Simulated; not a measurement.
# Ba12Sn4O4, PBE: a self-consistent calculation at fixed positions

Program: an electronic-structure code (development build), plane waves with its own PAW datasets. The cell is disordered. It was generated, and needn't be a real material.

## Input

Lengths are in Å, energies in eV and positions fractional. Keys for the starting density, mixing and convergence are left out.

```yaml
crystal:
  lattice:
    - [9.597774, -0.159294, -1.444821]
    - [-0.168024, 9.45008, 0.244734]
    - [0.793342, -1.281892, 7.343704]
  atoms:
    - { symbol: Ba, position: [0.000314, 0.806204, 0.684913] }
    - { symbol: Ba, position: [0.095082, 0.354693, 0.682557] }
    - { symbol: Ba, position: [0.779905, 0.427719, 0.449089] }
    - { symbol: Ba, position: [0.434359, 0.53208, 0.466873] }
    - { symbol: Ba, position: [0.836793, 0.071956, 0.483494] }
    - { symbol: Ba, position: [0.339338, 0.753083, 0.864252] }
    - { symbol: Ba, position: [0.879107, 0.682348, 0.18135] }
    - { symbol: Ba, position: [0.207781, 0.10975, 0.974564] }
    - { symbol: Ba, position: [0.431533, 0.418736, 0.001199] }
    - { symbol: Ba, position: [0.564013, 0.833025, 0.252046] }
    - { symbol: Ba, position: [0.205296, 0.878727, 0.312561] }
    - { symbol: Ba, position: [0.466746, 0.049282, 0.651365] }
    - { symbol: Sn, position: [0.652659, 0.701785, 0.74658] }
    - { symbol: Sn, position: [0.121477, 0.563652, 0.390758] }
    - { symbol: Sn, position: [0.740784, 0.9785, 0.847295] }
    - { symbol: Sn, position: [0.940596, 0.990035, 0.097602] }
    - { symbol: O, position: [0.604693, 0.173455, 0.32109] }
    - { symbol: O, position: [0.373399, 0.314127, 0.650845] }
    - { symbol: O, position: [0.086233, 0.672209, 0.962616] }
    - { symbol: O, position: [0.133215, 0.326493, 0.251642] }
kpoints:
  mp_grid: { grid: [2, 2, 3], shift: [0.5, 0.5, 0.0] }
magnetization:
  spin_polarized: false
scf:
  occupations: { method: fermi_dirac, width: 0.0689 }
  lower_state_search: "off"
hamiltonian:
  pseudopotentials: { kind: paw }
  xc: pbe
basis:
  ecutwfc: 420
```

## Result

- Free energy: -97759.0667 eV per cell, -4887.9533 eV per atom (its zero depends on the PAW datasets)
- Energy extrapolated to zero smearing: -97758.9349 eV per cell
- Valence electrons: 200
- k-points at the start of the run: 6
- Spin: not polarised

Electrons near each atom are the smooth valence density's integral over a sphere (radii in Å: Ba 1.40, Sn 1.40, O 0.95). The spheres may overlap, only waves up to 11 Å⁻¹ are summed, and the values aren't ionic charges.

| Atom | Electrons |
|---|---|
| Ba 1 | 7.49 |
| Ba 2 | 7.40 |
| Ba 3 | 7.42 |
| Ba 4 | 7.49 |
| Ba 5 | 7.50 |
| Ba 6 | 7.49 |
| Ba 7 | 7.49 |
| Ba 8 | 7.47 |
| Ba 9 | 7.38 |
| Ba 10 | 7.44 |
| Ba 11 | 7.48 |
| Ba 12 | 7.44 |
| Sn 13 | 12.38 |
| Sn 14 | 12.39 |
| Sn 15 | 12.46 |
| Sn 16 | 12.50 |
| O 17 | 5.39 |
| O 18 | 5.50 |
| O 19 | 5.48 |
| O 20 | 5.40 |

Long-wave Fourier components of the smooth valence density, as the integral over the cell of the density times exp(-iG·r), in electrons:

| h k l | d, Å | Re | Im |
|---|---|---|---|
| 1 0 0 | 9.691 | 9.63 | -1.13 |
| 0 1 0 | 9.342 | 8.93 | 22.9 |
| 0 0 1 | 7.408 | -6.20 | 3.33 |
| 1 -1 0 | 6.879 | 13.6 | 17.3 |
| 1 1 0 | 6.583 | -5.05 | 27.8 |
| 0 1 -1 | 6.278 | 26.8 | 5.05 |
| 1 0 -1 | 6.016 | 11.3 | 14.9 |
| 1 0 1 | 5.763 | 0.35 | -18.6 |
| 0 1 1 | 5.424 | 17.2 | 16.6 |
| 1 1 -1 | 5.288 | 3.56 | 12.2 |
| 1 -1 1 | 5.250 | 15.5 | 12.8 |
| 1 -1 -1 | 4.855 | 28.3 | -13.6 |
| 2 0 0 | 4.845 | 2.39 | -11.0 |
| 0 2 0 | 4.671 | 10.0 | -0.95 |

This state isn't known to be the ground state.
